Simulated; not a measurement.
# Rh4Tb2Ge4, r2SCAN: a self-consistent calculation at fixed positions

Program: an electronic-structure code (development build), plane waves with its own PAW datasets. The cell is strained, with displaced atoms. It was generated, and needn't be a real material.

## Input

Lengths are in Å, energies in eV and positions fractional. Keys for the starting density, mixing and convergence are left out.

```yaml
crystal:
  lattice:
    - [-2.226558, 2.251333, 5.14353]
    - [4.178608, -0.110064, -0.065682]
    - [-0.220128, 8.022126, 0.304787]
  atoms:
    - { symbol: Rh, position: [0.498089, 0.223767, 0.640586] }
    - { symbol: Rh, position: [0.502949, 0.238882, 0.118608] }
    - { symbol: Rh, position: [0.468933, 0.729705, 0.870299] }
    - { symbol: Rh, position: [0.492067, 0.759264, 0.370305] }
    - { symbol: Tb, position: [0.953536, 0.964687, 0.02179] }
    - { symbol: Tb, position: [0.002699, 0.017087, 0.504431] }
    - { symbol: Ge, position: [0.760108, 0.380639, 0.30299] }
    - { symbol: Ge, position: [0.75858, 0.370202, 0.822938] }
    - { symbol: Ge, position: [0.241522, 0.614204, 0.201496] }
    - { symbol: Ge, position: [0.237876, 0.599587, 0.680812] }
kpoints:
  mp_grid: { grid: [4, 5, 3], shift: [0.0, 0.5, 0.0] }
magnetization:
  spin_polarized: false
scf:
  occupations: { method: fermi_dirac }
  lower_state_search: standard
hamiltonian:
  pseudopotentials: { kind: paw }
  xc: r2scan
basis:
  ecutwfc: 500
```

## Result

- Free energy: -62783.2113 eV per cell, -6278.3211 eV per atom (its zero depends on the PAW datasets)
- Energy extrapolated to zero smearing: -62783.0544 eV per cell
- Valence electrons: 162
- k-points at the start of the run: 31
- Spin: not polarised

Electrons near each atom are the smooth valence density's integral over a sphere (radii in Å: Rh 1.40, Tb 1.40, Ge 1.40). The spheres may overlap, only waves up to 11 Å⁻¹ are summed, and the values aren't ionic charges.

| Atom | Electrons |
|---|---|
| Rh 1 | 16.52 |
| Rh 2 | 16.72 |
| Rh 3 | 16.53 |
| Rh 4 | 16.68 |
| Tb 5 | 16.84 |
| Tb 6 | 16.82 |
| Ge 7 | 13.49 |
| Ge 8 | 13.69 |
| Ge 9 | 13.60 |
| Ge 10 | 13.66 |

Long-wave Fourier components of the smooth valence density, as the integral over the cell of the density times exp(-iG·r), in electrons:

| h k l | d, Å | Re | Im |
|---|---|---|---|
| 0 0 1 | 7.246 | 1.35 | -1.60 |
| 1 0 1 | 5.333 | 0.23 | 3.77 |
| 1 0 0 | 5.022 | -23.8 | 0.80 |
| 1 -1 0 | 3.894 | -9.21 | 3.95 |
| 0 1 0 | 3.814 | -3.74 | -0.23 |
| 1 0 2 | 3.814 | 1.40 | 0.16 |
| 1 -1 1 | 3.758 | 0.56 | -4.38 |
| 0 0 2 | 3.623 | -7.54 | -3.29 |
| 0 1 1 | 3.571 | 0.65 | -0.12 |
| 1 0 -1 | 3.487 | -3.90 | 7.71 |
| 0 1 -1 | 3.209 | -4.38 | 2.52 |
| 1 -1 -1 | 3.175 | -0.06 | -2.28 |
| 1 -1 2 | 2.965 | 19.0 | -4.34 |
| 2 -1 1 | 2.842 | -0.62 | 2.02 |

This state isn't known to be the ground state. Spin polarisation was switched off, and a magnetic state may lie much lower.
